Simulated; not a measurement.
# Ga2I6, LDA: a self-consistent calculation at fixed positions

Program: an electronic-structure code (development build), plane waves with its own PAW datasets. The cell is a known structure type with other elements put in, at an estimated volume. It was generated, and needn't be a real material.

## Input

Lengths are in Å, energies in eV and positions fractional. Keys for the starting density, mixing and convergence are left out.

```yaml
crystal:
  lattice:
    - [3.133462, -2.476278, -5.977284]
    - [-0.000229, 3.993815, -5.977284]
    - [5.112524, 6.470093, 0.0]
  atoms:
    - { symbol: Ga, position: [0.1985, 0.603, 0.5955] }
    - { symbol: Ga, position: [0.8015, 0.397, 0.4045] }
    - { symbol: I, position: [0.4307, 0.8204, 0.2466] }
    - { symbol: I, position: [0.7489, 0.1841, 0.2466] }
    - { symbol: I, position: [0.067, 0.5023, 0.2466] }
    - { symbol: I, position: [0.5693, 0.1796, 0.7534] }
    - { symbol: I, position: [0.2511, 0.8159, 0.7534] }
    - { symbol: I, position: [0.933, 0.4977, 0.7534] }
kpoints:
  mp_grid: { grid: [3, 4, 3], shift: [0.5, 0.0, 0.5] }
magnetization:
  spin_polarized: false
scf:
  occupations: { method: fermi_dirac }
  lower_state_search: "off"
hamiltonian:
  pseudopotentials: { kind: paw }
  xc: lda
basis:
  ecutwfc: 420
```

## Result

- Free energy: -51550.8535 eV per cell, -6443.8567 eV per atom (its zero depends on the PAW datasets)
- Energy extrapolated to zero smearing: -51550.8492 eV per cell
- Valence electrons: 128
- k-points at the start of the run: 19
- Spin: not polarised

Electrons near each atom are the smooth valence density's integral over a sphere (radii in Å: Ga 1.40, I 1.40). The spheres may overlap, only waves up to 11 Å⁻¹ are summed, and the values aren't ionic charges.

| Atom | Electrons |
|---|---|
| Ga 1 | 11.92 |
| Ga 2 | 11.92 |
| I 3 | 15.07 |
| I 4 | 15.07 |
| I 5 | 15.07 |
| I 6 | 15.07 |
| I 7 | 15.07 |
| I 8 | 15.07 |

Long-wave Fourier components of the smooth valence density, as its integral over the cell times exp(-iG·r), in electrons:

| h k l | d, Å | Re | Im |
|---|---|---|---|
| 0 0 1 | 7.126 | -17.7 | 0.00 |
| 1 0 0 | 5.977 | 7.19 | 0.00 |
| 0 1 1 | 5.977 | 7.19 | 0.00 |
| 1 1 0 | 5.977 | 7.19 | 0.00 |
| 0 1 0 | 5.380 | -22.7 | 0.00 |
| 1 0 -1 | 5.380 | -22.7 | 0.00 |
| 1 1 1 | 5.380 | -22.7 | 0.00 |
| 1 0 1 | 4.055 | 10.0 | 0.00 |
| 0 1 2 | 4.055 | 10.0 | 0.00 |
| 1 1 -1 | 4.055 | 10.0 | 0.00 |
| 1 -1 -1 | 3.595 | -14.8 | 0.00 |
| 1 2 1 | 3.594 | -14.8 | 0.00 |
| 2 1 0 | 3.594 | -14.8 | 0.00 |
| 0 0 2 | 3.563 | -62.1 | 0.00 |

This state isn't known to be the ground state.
